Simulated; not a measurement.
# TeHf2Cl6, PBE: a self-consistent calculation at fixed positions

Program: an electronic-structure code (development build), plane waves with its own PAW datasets. The cell is a known structure type with other elements put in, then strained and with its atoms displaced. It was generated, and needn't be a real material.

## Input

Lengths are in Å, energies in eV and positions fractional. Keys for the starting density, mixing and convergence are left out.

```yaml
crystal:
  lattice:
    - [0.012743, 5.017821, 5.046337]
    - [4.966132, 0.006381, 5.052699]
    - [4.966489, 5.02454, 0.006025]
  atoms:
    - { symbol: Te, position: [0.008155, 0.046423, 0.971143] }
    - { symbol: Hf, position: [0.256492, 0.214643, 0.21929] }
    - { symbol: Hf, position: [0.771071, 0.738822, 0.766648] }
    - { symbol: Cl, position: [0.750238, 0.236281, 0.263699] }
    - { symbol: Cl, position: [0.258755, 0.768943, 0.219953] }
    - { symbol: Cl, position: [0.236728, 0.729813, 0.764874] }
    - { symbol: Cl, position: [0.782928, 0.217724, 0.762751] }
    - { symbol: Cl, position: [0.25057, 0.252416, 0.760715] }
    - { symbol: Cl, position: [0.74689, 0.772612, 0.259717] }
kpoints:
  mp_grid: { grid: [3, 3, 3], shift: [0.5, 0.5, 0.5] }
magnetization:
  spin_polarized: false
scf:
  occupations: { method: fermi_dirac }
  lower_state_search: "off"
hamiltonian:
  pseudopotentials: { kind: paw }
  xc: pbe
basis:
  ecutwfc: 420
```

## Result

- Free energy: -44894.8174 eV per cell, -4988.3130 eV per atom (its zero depends on the PAW datasets)
- Energy extrapolated to zero smearing: -44894.5973 eV per cell
- Valence electrons: 110
- k-points at the start of the run: 14
- Spin: not polarised

Electrons near each atom are the smooth valence density's integral over a sphere (radii in Å: Te 1.40, Hf 1.40, Cl 1.28). The spheres may overlap, only waves up to 11 Å⁻¹ are summed, and the values aren't ionic charges.

| Atom | Electrons |
|---|---|
| Te 1 | 14.26 |
| Hf 2 | 23.44 |
| Hf 3 | 23.44 |
| Cl 4 | 6.19 |
| Cl 5 | 6.19 |
| Cl 6 | 6.15 |
| Cl 7 | 6.33 |
| Cl 8 | 6.28 |
| Cl 9 | 6.14 |

Long-wave Fourier components of the smooth valence density, as its integral over the cell times exp(-iG·r), in electrons:

| h k l | d, Å | Re | Im |
|---|---|---|---|
| 1 1 1 | 5.792 | 1.55 | -3.45 |
| 0 0 1 | 5.783 | 21.4 | 2.65 |
| 0 1 0 | 5.782 | 18.5 | -3.14 |
| 1 0 0 | 5.772 | 16.5 | -0.93 |
| 1 1 0 | 5.046 | -20.5 | -5.42 |
| 1 0 1 | 5.018 | -19.0 | 3.13 |
| 0 1 1 | 4.960 | -18.4 | -10.1 |
| 0 1 -1 | 3.558 | 38.7 | 0.96 |
| 2 1 1 | 3.558 | 37.9 | 1.71 |
| 1 2 1 | 3.542 | 35.6 | 4.65 |
| 1 0 -1 | 3.533 | 38.8 | -10.6 |
| 1 1 2 | 3.532 | 36.0 | 3.68 |
| 1 -1 0 | 3.523 | 38.6 | -3.52 |
| 2 2 1 | 3.039 | 19.5 | -2.31 |

This state isn't known to be the ground state.
